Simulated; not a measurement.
# PbCsBr3, a composed functional: a self-consistent calculation at fixed positions

Program: an electronic-structure code (development build), plane waves with its own PAW datasets. The cell matches entry 1533063 of the Crystallography Open Database, at 0.883 times its volume per atom.

## Input

Lengths are in Å, energies in eV and positions fractional. Keys for the starting density, mixing and convergence are left out.

```yaml
crystal:
  lattice:
    - [5.632453, 0.0, 0.0]
    - [0.0, 5.632453, 0.0]
    - [0.0, 0.0, 5.632453]
  atoms:
    - { symbol: Pb, position: [0.5, 0.5, 0.5] }
    - { symbol: Cs, position: [0.0, 0.0, 0.0] }
    - { symbol: Br, position: [0.0, 0.5, 0.5] }
    - { symbol: Br, position: [0.5, 0.0, 0.5] }
    - { symbol: Br, position: [0.5, 0.5, 0.0] }
kpoints:
  mp_grid: { grid: [3, 3, 3], shift: [0.0, 0.0, 0.0] }
magnetization:
  spin_polarized: false
scf:
  occupations: { method: fermi_dirac, width: 0.0686 }
  lower_state_search: "off"
hamiltonian:
  pseudopotentials: { kind: paw }
  xc: { exchange: r2scan, correlation: pbesol }
basis:
  ecutwfc: 500
```

## Result

- Free energy: -26036.1662 eV per cell, -5207.2332 eV per atom (its zero depends on the PAW datasets)
- Energy extrapolated to zero smearing: -26036.1662 eV per cell
- Valence electrons: 44
- k-points at the start of the run: 4
- Spin: not polarised

Electrons near each atom are the smooth valence density's integral over a sphere (radii in Å: Pb 1.40, Cs 1.40, Br 1.40). The spheres may overlap, only waves up to 11 Å⁻¹ are summed, and the values aren't ionic charges.

| Atom | Electrons |
|---|---|
| Pb 1 | 11.96 |
| Cs 2 | 6.67 |
| Br 3 | 6.17 |
| Br 4 | 6.17 |
| Br 5 | 6.17 |

Long-wave Fourier components of the smooth valence density, as its integral over the cell times exp(-iG·r), in electrons:

| h k l | d, Å | Re | Im |
|---|---|---|---|
| 0 0 1 | 5.633 | -10.5 | 0.00 |
| 0 1 0 | 5.633 | -10.5 | 0.00 |
| 1 0 0 | 5.633 | -10.5 | 0.00 |
| 0 1 1 | 3.983 | 9.67 | 0.00 |
| 0 1 -1 | 3.983 | 9.67 | 0.00 |
| 1 0 1 | 3.983 | 9.67 | 0.00 |
| 1 0 -1 | 3.983 | 9.67 | 0.00 |
| 1 1 0 | 3.983 | 9.67 | 0.00 |
| 1 -1 0 | 3.983 | 9.67 | 0.00 |
| 1 1 1 | 3.252 | 5.39 | 0.00 |
| 1 1 -1 | 3.252 | 5.39 | 0.00 |
| 1 -1 1 | 3.252 | 5.39 | 0.00 |
| 1 -1 -1 | 3.252 | 5.39 | 0.00 |
| 0 0 2 | 2.816 | 17.3 | 0.00 |

This state isn't known to be the ground state.
